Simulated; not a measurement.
# Fe2F4, PBEsol: a self-consistent calculation at fixed positions

Program: an electronic-structure code (development build), plane waves with its own PAW datasets. The cell is a known structure type with other elements put in, at an estimated volume. It was generated, and needn't be a real material.

## Input

Lengths are in Å, energies in eV and positions fractional. Keys for the starting density, mixing and convergence are left out.

```yaml
crystal:
  lattice:
    - [2.436854, 4.873708, 2.436854]
    - [2.436854, 0.0, 2.436854]
    - [-2.436854, 0.0, 2.436854]
  atoms:
    - { symbol: Fe, position: [0.0, 0.0, 0.0], spin: 4.0 }
    - { symbol: Fe, position: [0.5, 0.0, 0.5], spin: -4.0 }
    - { symbol: F, position: [0.25, 0.25, 0.0] }
    - { symbol: F, position: [0.75, 0.25, 0.5] }
    - { symbol: F, position: [0.25, 0.75, 0.5] }
    - { symbol: F, position: [0.75, 0.75, 0.0] }
kpoints:
  mp_grid: { grid: [4, 6, 5], shift: [0.5, 0.5, 0.5] }
magnetization:
  spin_polarized: true
  magnetic_field: 34.11
scf:
  occupations: { method: gaussian, width: 0.1169 }
hamiltonian:
  pseudopotentials: { kind: paw }
  xc: pbesol
basis:
  ecutwfc: 420
```

## Result

- Free energy: -12098.5070 eV per cell, -2016.4178 eV per atom (its zero depends on the PAW datasets)
- Energy extrapolated to zero smearing: -12098.4567 eV per cell
- Valence electrons: 60
- k-points at the start of the run: 36
- Spin: collinear
- Total spin moment of the cell: about 0.0 μB

Electrons near each atom are the smooth valence density's integral over a sphere (radii in Å: Fe 1.40, F 0.96). The spheres may overlap, only waves up to 11 Å⁻¹ are summed, and the values aren't ionic charges. The spin moments are the program's own, from other spheres that don't overlap.

| Atom | Electrons | Spin moment, μB |
|---|---|---|
| Fe 1 | 15.52 | 3.40 |
| Fe 2 | 15.52 | -3.40 |
| F 3 | 6.76 | 0.00 |
| F 4 | 6.76 | 0.00 |
| F 5 | 6.76 | 0.00 |
| F 6 | 6.76 | 0.00 |

Long-wave Fourier components of the smooth valence density, as the integral over the cell of the density times exp(-iG·r), in electrons:

| h k l | d, Å | Re | Im |
|---|---|---|---|
| 0 1 0 | 2.814 | 21.9 | 0.00 |
| 1 0 1 | 2.814 | 21.9 | 0.00 |
| 1 0 -1 | 2.814 | 21.9 | 0.00 |
| 2 1 0 | 2.814 | 21.9 | 0.00 |
| 1 1 1 | 2.437 | 0.84 | 0.00 |
| 1 1 -1 | 2.437 | 0.84 | 0.00 |
| 2 0 0 | 2.437 | 0.78 | 0.00 |
| 3 1 -1 | 1.723 | 27.7 | 0.00 |
| 0 0 2 | 1.723 | 27.7 | 0.00 |
| 1 -1 1 | 1.723 | 27.7 | 0.00 |
| 1 -1 -1 | 1.723 | 27.7 | 0.00 |
| 2 2 0 | 1.723 | 27.7 | 0.00 |
| 3 1 1 | 1.723 | 27.7 | 0.00 |
| 0 1 2 | 1.470 | 11.7 | 0.00 |

This state isn't known to be the ground state.
